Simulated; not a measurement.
# PrI2, r2SCAN: a self-consistent calculation at fixed positions

Program: an electronic-structure code (development build), plane waves with its own PAW datasets. The cell is a known structure type with other elements put in, then strained and with its atoms displaced. It was generated, and needn't be a real material.

## Input

Lengths are in Å, energies in eV and positions fractional. Keys for the starting density, mixing and convergence are left out.

```yaml
crystal:
  lattice:
    - [2.292553, 3.952337, -0.053711]
    - [-2.255643, 3.931027, -0.022436]
    - [-0.048588, -0.0683, 6.64025]
  atoms:
    - { symbol: Pr, position: [0.017118, 0.005728, 0.010044] }
    - { symbol: I, position: [0.23454, 0.407539, 0.245542] }
    - { symbol: I, position: [0.635565, 0.6318, 0.705842] }
kpoints:
  mp_grid: { grid: [5, 5, 3], shift: [0.0, 0.0, 0.5] }
magnetization:
  spin_polarized: false
scf:
  occupations: { method: fermi_dirac }
  lower_state_search: standard
hamiltonian:
  pseudopotentials: { kind: paw }
  xc: r2scan
basis:
  ecutwfc: 500
```

## Result

- Free energy: -22007.2223 eV per cell, -7335.7408 eV per atom (its zero depends on the PAW datasets)
- Energy extrapolated to zero smearing: -22007.0311 eV per cell
- Valence electrons: 47
- k-points at the start of the run: 38
- Spin: not polarised

Electrons near each atom are the smooth valence density's integral over a sphere (radii in Å: Pr 1.40, I 1.40). The spheres may overlap, only waves up to 11 Å⁻¹ are summed, and the values aren't ionic charges.

| Atom | Electrons |
|---|---|
| Pr 1 | 10.50 |
| I 2 | 15.25 |
| I 3 | 15.14 |

Long-wave Fourier components of the smooth valence density, as the integral over the cell of the density times exp(-iG·r), in electrons:

| h k l | d, Å | Re | Im |
|---|---|---|---|
| 0 0 1 | 6.639 | 6.81 | -1.20 |
| 1 0 0 | 3.955 | 0.68 | -3.83 |
| 1 1 0 | 3.941 | -1.53 | -3.79 |
| 0 1 0 | 3.924 | -11.0 | 2.07 |
| 1 0 -1 | 3.431 | 28.1 | 5.30 |
| 1 1 -1 | 3.419 | -12.7 | -3.14 |
| 0 1 1 | 3.381 | -5.72 | -1.00 |
| 0 1 -1 | 3.374 | 22.2 | -4.26 |
| 1 0 1 | 3.365 | -10.6 | -11.9 |
| 1 1 1 | 3.360 | 25.7 | 7.69 |
| 0 0 2 | 3.319 | -13.9 | -7.32 |
| 1 0 -2 | 2.571 | 5.68 | 0.31 |
| 1 1 -2 | 2.564 | 14.8 | -0.32 |
| 0 1 2 | 2.537 | 19.5 | 2.08 |

This state isn't known to be the ground state. Spin polarisation was switched off, and a magnetic state may lie much lower.
